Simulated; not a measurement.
# Tl3AsS3, PBE: a self-consistent calculation at fixed positions

Program: an electronic-structure code (development build), plane waves with its own PAW datasets. The cell matches entry 9011432 of the Crystallography Open Database, at 1.000 times its volume per atom.

## Input

Lengths are in Å, energies in eV and positions fractional. Keys for the starting density, mixing and convergence are left out.

```yaml
crystal:
  lattice:
    - [5.997167, 0.0, 0.0]
    - [-1.639958, 5.768579, 0.0]
    - [-1.639958, -2.171169, 5.344396]
  atoms:
    - { symbol: Tl, position: [0.9957, 0.9957, 0.6088] }
    - { symbol: Tl, position: [0.6088, 0.9957, 0.9957] }
    - { symbol: Tl, position: [0.9957, 0.6088, 0.9957] }
    - { symbol: As, position: [0.4458, 0.4458, 0.4458] }
    - { symbol: S, position: [0.431, 0.431, 0.067] }
    - { symbol: S, position: [0.067, 0.431, 0.431] }
    - { symbol: S, position: [0.431, 0.067, 0.431] }
kpoints:
  mp_grid: { grid: [4, 4, 4], shift: [0.5, 0.5, 0.5] }
magnetization:
  spin_polarized: false
scf:
  occupations: { method: fermi_dirac }
  lower_state_search: "off"
hamiltonian:
  pseudopotentials: { kind: paw }
  xc: pbe
basis:
  ecutwfc: 420
```

## Result

- Free energy: -41896.8599 eV per cell, -5985.2657 eV per atom (its zero depends on the PAW datasets)
- Energy extrapolated to zero smearing: -41896.8594 eV per cell
- Valence electrons: 72
- k-points at the start of the run: 10
- Spin: not polarised

Electrons near each atom are the smooth valence density's integral over a sphere (radii in Å: Tl 1.40, As 1.40, S 1.32). The spheres may overlap, only waves up to 11 Å⁻¹ are summed, and the values aren't ionic charges.

| Atom | Electrons |
|---|---|
| Tl 1 | 11.17 |
| Tl 2 | 11.17 |
| Tl 3 | 11.17 |
| As 4 | 14.28 |
| S 5 | 5.31 |
| S 6 | 5.31 |
| S 7 | 5.31 |

Long-wave Fourier components of the smooth valence density, as its integral over the cell times exp(-iG·r), in electrons:

| h k l | d, Å | Re | Im |
|---|---|---|---|
| 1 0 0 | 5.344 | -3.74 | -3.02 |
| 0 0 1 | 5.344 | -3.74 | -3.02 |
| 0 1 0 | 5.344 | -3.74 | -3.02 |
| 0 1 -1 | 4.785 | 6.01 | 0.00 |
| 1 0 -1 | 4.785 | 6.01 | 0.00 |
| 1 -1 0 | 4.785 | 6.01 | 0.00 |
| 1 1 -1 | 3.565 | -21.8 | 1.64 |
| 1 -1 1 | 3.565 | -21.8 | 1.64 |
| 1 -1 -1 | 3.565 | -21.8 | -1.64 |
| 1 1 0 | 3.221 | -0.37 | 18.1 |
| 0 1 1 | 3.221 | -0.37 | 18.1 |
| 1 0 1 | 3.221 | -0.37 | 18.1 |
| 0 2 -1 | 2.859 | -8.49 | -10.2 |
| 2 -1 0 | 2.859 | -8.49 | -10.2 |

This state isn't known to be the ground state.
